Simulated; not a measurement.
# S2O8Co2, PBE +U: a self-consistent calculation at fixed positions

Program: an electronic-structure code (development build), plane waves with its own PAW datasets. The cell matches entry 2310569 of the Crystallography Open Database, at 0.962 times its volume per atom.

## Input

Lengths are in Å, energies in eV and positions fractional. Keys for the starting density, mixing and convergence are left out.

```yaml
crystal:
  lattice:
    - [8.5581571, 0.0, 0.0]
    - [0.0, 6.61357008, 0.0]
    - [-0.52264971, 0.0, 4.65950689]
  atoms:
    - { symbol: S, position: [0.32, 0.25, 0.98], spin: 0.0 }
    - { symbol: S, position: [0.68, 0.75, 0.02], spin: 0.0 }
    - { symbol: O, position: [0.38, 0.25, 0.71], spin: 0.0 }
    - { symbol: O, position: [0.62, 0.75, 0.29], spin: 0.0 }
    - { symbol: Co, position: [0.0, 0.0, 0.0], spin: 3.0 }
    - { symbol: Co, position: [0.0, 0.5, 0.0], spin: 3.0 }
    - { symbol: O, position: [0.15, 0.25, 0.92], spin: 0.0 }
    - { symbol: O, position: [0.85, 0.75, 0.08], spin: 0.0 }
    - { symbol: O, position: [0.38, 0.07, 0.12], spin: 0.0 }
    - { symbol: O, position: [0.62, 0.57, 0.88], spin: 0.0 }
    - { symbol: O, position: [0.62, 0.93, 0.88], spin: 0.0 }
    - { symbol: O, position: [0.38, 0.43, 0.12], spin: 0.0 }
kpoints:
  mp_grid: { grid: [2, 3, 4], shift: [0.5, 0.5, 0.5] }
magnetization:
  spin_polarized: true
scf:
  occupations: { method: fermi_dirac }
hamiltonian:
  pseudopotentials: { kind: paw }
  xc: pbe
  hubbard:
    projectors: all-electron-ortho-atomic
    sites: [{ species: Co, l: d, u_eff: 6.47 }]
basis:
  ecutwfc: 420
```

## Result

- Free energy: -16577.4237 eV per cell, -1381.4520 eV per atom (its zero depends on the PAW datasets)
- Energy extrapolated to zero smearing: -16577.3802 eV per cell
- Valence electrons: 94
- k-points at the start of the run: 8
- Spin: collinear
- Total spin moment of the cell: about 2.0 μB

Electrons near each atom are the smooth valence density's integral over a sphere (radii in Å: S 1.32, O 0.95, Co 1.39). The spheres may overlap, only waves up to 11 Å⁻¹ are summed, and the values aren't ionic charges. The spin moments are the program's own, from other spheres that don't overlap.

| Atom | Electrons | Spin moment, μB |
|---|---|---|
| S 1 | 11.18 | 0.01 |
| S 2 | 11.18 | 0.01 |
| O 3 | 5.89 | -0.28 |
| O 4 | 5.89 | -0.28 |
| Co 5 | 15.90 | 1.79 |
| Co 6 | 15.90 | 1.79 |
| O 7 | 6.00 | -0.02 |
| O 8 | 6.00 | -0.02 |
| O 9 | 5.89 | -0.20 |
| O 10 | 5.89 | -0.20 |
| O 11 | 5.89 | -0.20 |
| O 12 | 5.89 | -0.20 |

Long-wave Fourier components of the smooth valence density, as the integral over the cell of the density times exp(-iG·r), in electrons:

| h k l | d, Å | Re | Im |
|---|---|---|---|
| 1 0 0 | 8.505 | 8.84 | 0.00 |
| 1 1 0 | 5.221 | -30.3 | 0.00 |
| 1 -1 0 | 5.221 | 30.3 | 0.00 |
| 0 0 1 | 4.660 | 59.2 | 0.00 |
| 1 0 -1 | 4.293 | 20.1 | 0.00 |
| 2 0 0 | 4.252 | 22.9 | 0.00 |
| 1 0 1 | 3.907 | 23.5 | 0.00 |
| 0 1 1 | 3.809 | 9.50 | 0.00 |
| 0 1 -1 | 3.809 | -9.50 | 0.00 |
| 1 1 -1 | 3.601 | -14.4 | 0.00 |
| 1 -1 -1 | 3.601 | 14.4 | 0.00 |
| 2 1 0 | 3.577 | 13.0 | 0.00 |
| 2 -1 0 | 3.577 | -13.0 | 0.00 |
| 1 1 1 | 3.364 | -14.3 | 0.00 |

This state isn't known to be the ground state.
